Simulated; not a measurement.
# Cs2Au2Te2, a composed functional: a self-consistent calculation at fixed positions

Program: an electronic-structure code (development build), plane waves with its own PAW datasets. The cell is strained, with displaced atoms. It was generated, and needn't be a real material.

## Input

Lengths are in Å, energies in eV and positions fractional. Keys for the starting density, mixing and convergence are left out.

```yaml
crystal:
  lattice:
    - [6.142012, -0.063633, -0.149404]
    - [-0.054577, 5.369313, 0.035826]
    - [-0.17252, 0.048235, 7.094025]
  atoms:
    - { symbol: Cs, position: [0.251652, 0.532564, 0.703975] }
    - { symbol: Cs, position: [0.712799, 0.503697, 0.28474] }
    - { symbol: Au, position: [0.984298, 0.034401, 0.999888] }
    - { symbol: Au, position: [0.506751, 0.995727, 0.002475] }
    - { symbol: Te, position: [0.260146, 0.026844, 0.27799] }
    - { symbol: Te, position: [0.770409, 0.999682, 0.71738] }
kpoints:
  mp_grid: { grid: [3, 4, 3], shift: [0.5, 0.5, 0.0] }
magnetization:
  spin_polarized: false
scf:
  occupations: { method: fermi_dirac }
  lower_state_search: "off"
hamiltonian:
  pseudopotentials: { kind: paw }
  xc: { exchange: rpw86, correlation: lda }
basis:
  ecutwfc: 420
```

## Result

- Free energy: -52407.9154 eV per cell, -8734.6526 eV per atom (its zero depends on the PAW datasets)
- Energy extrapolated to zero smearing: -52407.9154 eV per cell
- Valence electrons: 88
- k-points at the start of the run: 18
- Spin: not polarised

Electrons near each atom are the smooth valence density's integral over a sphere (radii in Å: Cs 1.40, Au 1.40, Te 1.40). The spheres may overlap, only waves up to 11 Å⁻¹ are summed, and the values aren't ionic charges.

| Atom | Electrons |
|---|---|
| Cs 1 | 6.68 |
| Cs 2 | 6.69 |
| Au 3 | 18.11 |
| Au 4 | 17.94 |
| Te 5 | 14.31 |
| Te 6 | 14.38 |

Long-wave Fourier components of the smooth valence density, as the integral over the cell of the density times exp(-iG·r), in electrons:

| h k l | d, Å | Re | Im |
|---|---|---|---|
| 0 0 1 | 7.087 | 25.6 | -0.47 |
| 1 0 0 | 6.136 | -0.78 | 2.10 |
| 0 1 0 | 5.368 | 46.4 | -3.87 |
| 1 0 -1 | 4.754 | 14.4 | -1.59 |
| 1 0 1 | 4.532 | -14.1 | 5.93 |
| 0 1 1 | 4.306 | 24.4 | -2.68 |
| 0 1 -1 | 4.253 | 30.0 | -2.80 |
| 1 -1 0 | 4.081 | 2.34 | 5.49 |
| 1 1 0 | 4.001 | 0.62 | -1.23 |
| 1 -1 -1 | 3.602 | 27.7 | 5.83 |
| 0 0 2 | 3.544 | -0.37 | -1.49 |
| 1 1 -1 | 3.517 | 27.6 | -5.92 |
| 1 -1 1 | 3.474 | -28.9 | 3.25 |
| 1 1 1 | 3.451 | -27.8 | 1.94 |

This state isn't known to be the ground state.
